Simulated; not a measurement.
# SmZn2O6, r2SCAN: a self-consistent calculation at fixed positions

Program: an electronic-structure code (development build), plane waves with its own PAW datasets. The cell is a known structure type with other elements put in, then strained and with its atoms displaced. It was generated, and needn't be a real material.

## Input

Lengths are in Å, energies in eV and positions fractional. Keys for the starting density, mixing and convergence are left out.

```yaml
crystal:
  lattice:
    - [2.51713, 4.325529, -0.015506]
    - [-2.510732, 4.321835, 0.037868]
    - [-0.051442, 0.012444, 4.847214]
  atoms:
    - { symbol: Sm, position: [0.993652, 0.006918, 0.998056] }
    - { symbol: Zn, position: [0.324917, 0.344055, 0.506322] }
    - { symbol: Zn, position: [0.661522, 0.673928, 0.501396] }
    - { symbol: O, position: [0.632178, 0.383351, 0.274541] }
    - { symbol: O, position: [0.999298, 0.631645, 0.275992] }
    - { symbol: O, position: [0.374154, 0.995434, 0.270936] }
    - { symbol: O, position: [0.006813, 0.367265, 0.717363] }
    - { symbol: O, position: [0.36936, 0.629575, 0.717847] }
    - { symbol: O, position: [0.626064, 0.008718, 0.717366] }
kpoints:
  mp_grid: { grid: [4, 4, 4], shift: [0.0, 0.0, 0.5] }
magnetization:
  spin_polarized: false
scf:
  occupations: { method: fermi_dirac, width: 0.0294 }
  lower_state_search: standard
hamiltonian:
  pseudopotentials: { kind: paw }
  xc: r2scan
basis:
  ecutwfc: 500
```

## Result

- Free energy: -18310.5611 eV per cell, -2034.5068 eV per atom (its zero depends on the PAW datasets)
- Energy extrapolated to zero smearing: -18310.5489 eV per cell
- Valence electrons: 76
- k-points at the start of the run: 32
- Spin: not polarised

Electrons near each atom are the smooth valence density's integral over a sphere (radii in Å: Sm 1.40, Zn 1.40, O 0.95). The spheres may overlap, only waves up to 11 Å⁻¹ are summed, and the values aren't ionic charges.

| Atom | Electrons |
|---|---|
| Sm 1 | 13.67 |
| Zn 2 | 12.75 |
| Zn 3 | 12.73 |
| O 4 | 5.57 |
| O 5 | 5.61 |
| O 6 | 5.59 |
| O 7 | 5.63 |
| O 8 | 5.61 |
| O 9 | 5.62 |

Long-wave Fourier components of the smooth valence density, as its integral over the cell times exp(-iG·r), in electrons:

| h k l | d, Å | Re | Im |
|---|---|---|---|
| 0 0 1 | 4.846 | -13.8 | 0.49 |
| 1 0 0 | 4.349 | -2.26 | -0.13 |
| 0 1 0 | 4.343 | -2.71 | 0.21 |
| 1 1 0 | 4.324 | -2.27 | -0.18 |
| 0 1 1 | 3.269 | 19.7 | -0.77 |
| 1 0 -1 | 3.262 | 17.5 | 0.76 |
| 1 1 1 | 3.235 | 17.3 | -0.29 |
| 1 1 -1 | 3.218 | 19.0 | -0.17 |
| 1 0 1 | 3.212 | 18.6 | 0.57 |
| 0 1 -1 | 3.201 | 17.5 | -1.06 |
| 1 -1 0 | 2.514 | 10.9 | 2.14 |
| 2 1 0 | 2.502 | 11.1 | 1.11 |
| 1 2 0 | 2.499 | 10.6 | -0.72 |
| 0 0 2 | 2.423 | 0.37 | -1.71 |

This state isn't known to be the ground state.
